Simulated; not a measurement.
# RbFeF3, PBE with spin-orbit coupling: a self-consistent calculation at fixed positions

Program: an electronic-structure code (development build), plane waves with its own PAW datasets. The cell is a known structure type with other elements put in, at an estimated volume. It was generated, and needn't be a real material.

## Input

Lengths are in Å, energies in eV and positions fractional. Keys for the starting density, mixing and convergence are left out.

```yaml
crystal:
  lattice:
    - [4.10137504, 0.0, 0.0]
    - [0.0, 4.10137504, 0.0]
    - [0.0, 0.0, 4.10137504]
  atoms:
    - { symbol: Rb, position: [0.0, 0.0, 0.0] }
    - { symbol: Fe, position: [0.5, 0.5, 0.5], spin: 4, spin_axis: [0.0, 0.0, 1.0] }
    - { symbol: F, position: [0.5, 0.5, 0.0] }
    - { symbol: F, position: [0.0, 0.5, 0.5] }
    - { symbol: F, position: [0.5, 0.0, 0.5] }
kpoints:
  mp_grid: { grid: [5, 5, 5], shift: [0.5, 0.5, 0.5] }
magnetization:
  noncollinear: true
  spin_orbit: true
scf:
  occupations: { method: fermi_dirac, width: 0.0767 }
hamiltonian:
  pseudopotentials: { kind: paw_fr }
  xc: pbe
basis:
  ecutwfc: 420
```

## Result

- Free energy: -10176.6000 eV per cell, -2035.3200 eV per atom (its zero depends on the PAW datasets)
- Energy extrapolated to zero smearing: -10176.5616 eV per cell
- Valence electrons: 46
- k-points at the start of the run: 18
- Spin: spinor wavefunctions
- Total spin moment of the cell: about (0.0, 0.0, 4.0) μB

Electrons near each atom are the smooth valence density's integral over a sphere (radii in Å: Rb 1.40, Fe 1.40, F 0.96). The spheres may overlap, only waves up to 11 Å⁻¹ are summed, and the values aren't ionic charges. The spin moments are the program's own, under a smooth weight round each atom that overlaps its neighbours', so an atom can show some of a neighbour's spin and they needn't add up to the total.

| Atom | Electrons | Spin moment (x, y, z), μB |
|---|---|---|
| Rb 1 | 7.50 | 0.00, 0.00, 0.00 |
| Fe 2 | 15.52 | 0.00, 0.00, 3.48 |
| F 3 | 6.73 | 0.00, 0.00, 0.31 |
| F 4 | 6.73 | 0.00, 0.00, 0.31 |
| F 5 | 6.73 | 0.00, 0.00, 0.31 |

Long-wave Fourier components of the smooth valence density, as its integral over the cell times exp(-iG·r), in electrons:

| h k l | d, Å | Re | Im |
|---|---|---|---|
| 0 0 1 | 4.101 | -13.4 | 0.00 |
| 0 1 0 | 4.101 | -13.4 | 0.00 |
| 1 0 0 | 4.101 | -13.4 | 0.00 |
| 0 1 1 | 2.900 | 9.69 | 0.00 |
| 0 1 -1 | 2.900 | 9.69 | 0.00 |
| 1 0 1 | 2.900 | 9.69 | 0.00 |
| 1 0 -1 | 2.900 | 9.69 | 0.00 |
| 1 1 0 | 2.900 | 9.69 | 0.00 |
| 1 -1 0 | 2.900 | 9.69 | 0.00 |
| 1 1 1 | 2.368 | 7.15 | 0.00 |
| 1 1 -1 | 2.368 | 7.15 | 0.00 |
| 1 -1 1 | 2.368 | 7.15 | 0.00 |
| 1 -1 -1 | 2.368 | 7.15 | 0.00 |
| 0 0 2 | 2.051 | 23.0 | 0.00 |

This state isn't known to be the ground state.
